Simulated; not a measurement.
# B4C4Er2, PBE: a self-consistent calculation at fixed positions

Program: an electronic-structure code (development build), plane waves with its own PAW datasets. The cell is a crystal's, with a point defect. It was generated, and needn't be a real material.

## Input

Lengths are in Å, energies in eV and positions fractional. Keys for the starting density, mixing and convergence are left out.

```yaml
crystal:
  lattice:
    - [5.390996, 0.032596, -0.180737]
    - [0.032596, 5.259902, -0.143071]
    - [-0.118839, -0.094073, 3.535624]
  atoms:
    - { symbol: B, position: [0.362853, 0.84255, 0.523362] }
    - { symbol: C, position: [0.117388, 0.370822, 0.49098] }
    - { symbol: B, position: [0.636568, 0.146641, 0.513772] }
    - { symbol: B, position: [0.876592, 0.648401, 0.508442] }
    - { symbol: Er, position: [0.006974, 0.999868, 0.996354] }
    - { symbol: Er, position: [0.507176, 0.500961, 0.99368] }
    - { symbol: B, position: [0.166177, 0.659461, 0.513485] }
    - { symbol: C, position: [0.330529, 0.169315, 0.463263] }
    - { symbol: C, position: [0.852693, 0.35443, 0.484339] }
    - { symbol: C, position: [0.663663, 0.853606, 0.529661] }
kpoints:
  mp_grid: { grid: [4, 4, 5], shift: [0.0, 0.0, 0.5] }
magnetization:
  spin_polarized: false
scf:
  occupations: { method: fermi_dirac }
  lower_state_search: "off"
hamiltonian:
  pseudopotentials: { kind: paw }
  xc: pbe
basis:
  ecutwfc: 420
```

## Result

- Free energy: -25800.3712 eV per cell, -2580.0371 eV per atom (its zero depends on the PAW datasets)
- Energy extrapolated to zero smearing: -25799.8642 eV per cell
- Valence electrons: 72
- k-points at the start of the run: 42
- Spin: not polarised

Electrons near each atom are the smooth valence density's integral over a sphere (radii in Å: B 1.15, C 1.06, Er 1.40). The spheres may overlap, only waves up to 11 Å⁻¹ are summed, and the values aren't ionic charges.

| Atom | Electrons |
|---|---|
| B 1 | 3.69 |
| C 2 | 4.49 |
| B 3 | 3.66 |
| B 4 | 3.91 |
| Er 5 | 20.18 |
| Er 6 | 20.15 |
| B 7 | 4.10 |
| C 8 | 4.12 |
| C 9 | 4.48 |
| C 10 | 4.29 |

Long-wave Fourier components of the smooth valence density, as its integral over the cell times exp(-iG·r), in electrons:

| h k l | d, Å | Re | Im |
|---|---|---|---|
| 1 0 0 | 5.382 | 0.93 | -0.04 |
| 0 1 0 | 5.254 | -0.62 | -1.06 |
| 1 1 0 | 3.778 | 25.3 | -2.13 |
| 1 -1 0 | 3.742 | 27.2 | -0.05 |
| 0 0 1 | 3.526 | 14.2 | 1.13 |
| 1 0 -1 | 3.044 | -0.11 | 0.55 |
| 0 1 -1 | 3.003 | 1.97 | 1.14 |
| 1 0 1 | 2.863 | -1.37 | -0.52 |
| 0 1 1 | 2.858 | -0.76 | 1.23 |
| 1 1 -1 | 2.694 | 32.9 | -1.76 |
| 2 0 0 | 2.691 | 23.2 | -2.38 |
| 0 2 0 | 2.627 | 22.4 | 1.86 |
| 1 -1 -1 | 2.577 | 30.1 | -2.78 |
| 1 -1 1 | 2.555 | 28.8 | -1.62 |

This state isn't known to be the ground state.
